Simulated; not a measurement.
# S2NaTi, PBEsol: a self-consistent calculation at fixed positions

Program: an electronic-structure code (development build), plane waves with its own PAW datasets. The cell is a crystal's, with a point defect. It was generated, and needn't be a real material.

## Input

Lengths are in Å, energies in eV and positions fractional. Keys for the starting density, mixing and convergence are left out.

```yaml
crystal:
  lattice:
    - [1.853283, 3.100808, 0.028508]
    - [-1.639232, 2.977225, 0.061518]
    - [-1.77586, 1.053996, 6.991701]
  atoms:
    - { symbol: S, position: [0.948967, 0.023946, 0.991119] }
    - { symbol: Na, position: [0.537593, 0.914082, 0.499978] }
    - { symbol: Ti, position: [0.299002, 0.435893, 0.842529] }
    - { symbol: S, position: [0.740098, 0.499018, 0.179143] }
kpoints:
  mp_grid: { grid: [6, 6, 3], shift: [0.0, 0.0, 0.5] }
magnetization:
  spin_polarized: false
scf:
  occupations: { method: fermi_dirac }
  lower_state_search: "off"
hamiltonian:
  pseudopotentials: { kind: paw }
  xc: pbesol
basis:
  ecutwfc: 420
```

## Result

- Free energy: -5718.3981 eV per cell, -1429.5995 eV per atom (its zero depends on the PAW datasets)
- Energy extrapolated to zero smearing: -5718.3294 eV per cell
- Valence electrons: 33
- k-points at the start of the run: 56
- Spin: not polarised

Electrons near each atom are the smooth valence density's integral over a sphere (radii in Å: S 1.32, Na 1.40, Ti 1.40). The spheres may overlap, only waves up to 11 Å⁻¹ are summed, and the values aren't ionic charges.

| Atom | Electrons |
|---|---|
| S 1 | 5.86 |
| Na 2 | 8.35 |
| Ti 3 | 11.24 |
| S 4 | 5.33 |

Long-wave Fourier components of the smooth valence density, as its integral over the cell times exp(-iG·r), in electrons:

| h k l | d, Å | Re | Im |
|---|---|---|---|
| 0 0 1 | 6.957 | 4.91 | 4.61 |
| 0 0 2 | 3.478 | 4.91 | 5.49 |
| 1 0 0 | 3.084 | -6.38 | -1.87 |
| 1 0 -1 | 2.990 | -0.37 | -1.92 |
| 1 1 0 | 2.988 | -4.30 | 3.07 |
| 1 1 1 | 2.936 | 0.26 | 4.75 |
| 0 1 1 | 2.918 | -5.54 | -8.32 |
| 0 1 0 | 2.801 | -0.76 | 0.11 |
| 1 0 1 | 2.674 | 13.9 | -4.81 |
| 0 1 2 | 2.593 | 13.1 | 0.23 |
| 1 1 -1 | 2.587 | 14.6 | 5.41 |
| 1 0 -2 | 2.502 | -10.2 | 4.61 |
| 1 1 2 | 2.490 | -11.1 | -3.20 |
| 0 1 -1 | 2.365 | -9.23 | -1.55 |

This state isn't known to be the ground state.
